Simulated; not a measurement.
# Co2Na4O4, r2SCAN: a self-consistent calculation at fixed positions

Program: an electronic-structure code (development build), plane waves with its own PAW datasets. The cell is a known structure type with other elements put in, at an estimated volume. It was generated, and needn't be a real material.

## Input

Lengths are in Å, energies in eV and positions fractional. Keys for the starting density, mixing and convergence are left out.

```yaml
crystal:
  lattice:
    - [2.862637, 0.0, 0.0]
    - [1.431319, -5.146656, 0.0]
    - [0.0, 0.0, -8.405189]
  atoms:
    - { symbol: Co, position: [0.1219, 0.7562, 0.0], spin: 3.0 }
    - { symbol: Co, position: [0.8781, 0.2438, 0.5], spin: -3.0 }
    - { symbol: Na, position: [0.3944, 0.2112, 0.1526], spin: 0.0 }
    - { symbol: Na, position: [0.6056, 0.7888, 0.6526], spin: 0.0 }
    - { symbol: Na, position: [0.1479, 0.7042, 0.3306], spin: 0.0 }
    - { symbol: Na, position: [0.8521, 0.2958, 0.8306], spin: 0.0 }
    - { symbol: O, position: [0.4799, 0.0402, 0.4099], spin: 0.0 }
    - { symbol: O, position: [0.5201, 0.9598, 0.9099], spin: 0.0 }
    - { symbol: O, position: [0.2795, 0.441, 0.5922], spin: 0.0 }
    - { symbol: O, position: [0.7205, 0.559, 0.0922], spin: 0.0 }
kpoints:
  mp_grid: { grid: [6, 4, 2], shift: [0.0, 0.0, 0.5] }
magnetization:
  spin_polarized: true
scf:
  occupations: { method: fermi_dirac }
hamiltonian:
  pseudopotentials: { kind: paw }
  xc: r2scan
basis:
  ecutwfc: 500
```

## Result

- Free energy: -18494.9349 eV per cell, -1849.4935 eV per atom (its zero depends on the PAW datasets)
- Energy extrapolated to zero smearing: -18494.9342 eV per cell
- Valence electrons: 94
- k-points at the start of the run: 24
- Spin: collinear
- Total spin moment of the cell: about 0.0 μB

Electrons near each atom are the smooth valence density's integral over a sphere (radii in Å: Co 1.39, Na 1.40, O 0.95). The spheres may overlap, only waves up to 11 Å⁻¹ are summed, and the values aren't ionic charges. The spin moments are the program's own, from other spheres that don't overlap.

| Atom | Electrons | Spin moment, μB |
|---|---|---|
| Co 1 | 17.24 | 0.90 |
| Co 2 | 17.24 | -0.90 |
| Na 3 | 8.46 | 0.00 |
| Na 4 | 8.46 | 0.00 |
| Na 5 | 8.40 | 0.00 |
| Na 6 | 8.40 | 0.00 |
| O 7 | 5.69 | -0.01 |
| O 8 | 5.69 | 0.01 |
| O 9 | 5.69 | -0.01 |
| O 10 | 5.69 | 0.01 |

Long-wave Fourier components of the smooth valence density, as the integral over the cell of the density times exp(-iG·r), in electrons:

| h k l | d, Å | Re | Im |
|---|---|---|---|
| 0 1 0 | 5.147 | 0.93 | 0.00 |
| 0 1 1 | 4.389 | 1.38 | 18.9 |
| 0 1 -1 | 4.389 | -1.38 | 18.9 |
| 0 0 2 | 4.203 | 24.3 | -1.49 |
| 0 1 2 | 3.255 | 2.31 | 10.1 |
| 0 1 -2 | 3.255 | 2.31 | -10.1 |
| 1 0 0 | 2.758 | 4.76 | 0.00 |
| 1 1 0 | 2.758 | 4.79 | 0.00 |
| 1 0 1 | 2.620 | -11.3 | -8.14 |
| 1 0 -1 | 2.620 | 11.3 | -8.14 |
| 1 1 1 | 2.620 | 11.2 | 8.17 |
| 1 1 -1 | 2.620 | -11.2 | 8.17 |
| 0 2 0 | 2.573 | -31.3 | 0.00 |
| 0 1 3 | 2.461 | -2.87 | 44.5 |

This state isn't known to be the ground state.
